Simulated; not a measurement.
# Ba2Si2, a composed functional: a self-consistent calculation at fixed positions

Program: an electronic-structure code (development build), plane waves with its own PAW datasets. The cell is strained, with displaced atoms. It was generated, and needn't be a real material.

## Input

Lengths are in Å, energies in eV and positions fractional. Keys for the starting density, mixing and convergence are left out.

```yaml
crystal:
  lattice:
    - [5.116848, -0.061145, -0.011473]
    - [2.630957, -6.119637, -0.026405]
    - [0.009426, -0.014315, -4.212587]
  atoms:
    - { symbol: Ba, position: [0.129178, 0.723561, 0.767758] }
    - { symbol: Ba, position: [0.843606, 0.278973, 0.243189] }
    - { symbol: Si, position: [0.430809, 0.137282, 0.748494] }
    - { symbol: Si, position: [0.527334, 0.889959, 0.281552] }
kpoints:
  mp_grid: { grid: [4, 3, 4], shift: [0.0, 0.5, 0.5] }
magnetization:
  spin_polarized: false
scf:
  occupations: { method: methfessel_paxton, width: 0.0659 }
  lower_state_search: "off"
hamiltonian:
  pseudopotentials: { kind: paw }
  xc: { exchange: r2scan, correlation: pbesol }
basis:
  ecutwfc: 500
```

## Result

- Free energy: -13234.0872 eV per cell, -3308.5218 eV per atom (its zero depends on the PAW datasets)
- Energy extrapolated to zero smearing: -13234.0874 eV per cell
- Valence electrons: 28
- k-points at the start of the run: 24
- Spin: not polarised

Electrons near each atom are the smooth valence density's integral over a sphere (radii in Å: Ba 1.40, Si 1.40). The spheres may overlap, only waves up to 11 Å⁻¹ are summed, and the values aren't ionic charges.

| Atom | Electrons |
|---|---|
| Ba 1 | 7.38 |
| Ba 2 | 7.39 |
| Si 3 | 3.17 |
| Si 4 | 3.17 |

Long-wave Fourier components of the smooth valence density, as its integral over the cell times exp(-iG·r), in electrons:

| h k l | d, Å | Re | Im |
|---|---|---|---|
| 0 1 0 | 6.088 | 1.90 | -0.36 |
| 1 1 0 | 4.757 | 3.68 | 0.42 |
| 1 0 0 | 4.677 | 2.91 | 0.04 |
| 0 0 1 | 4.213 | 0.36 | 0.01 |
| 0 1 1 | 3.475 | -6.36 | -0.04 |
| 0 1 -1 | 3.453 | 5.64 | 0.20 |
| 1 2 0 | 3.217 | -7.22 | -0.43 |
| 1 1 1 | 3.164 | -6.29 | -0.17 |
| 1 1 -1 | 3.143 | 7.39 | 0.88 |
| 1 -1 0 | 3.143 | -7.50 | -0.84 |
| 1 0 1 | 3.132 | 7.16 | 0.34 |
| 1 0 -1 | 3.128 | -5.90 | -0.77 |
| 0 2 0 | 3.044 | -6.87 | 0.15 |
| 1 2 1 | 2.567 | -3.75 | 0.04 |

This state isn't known to be the ground state.
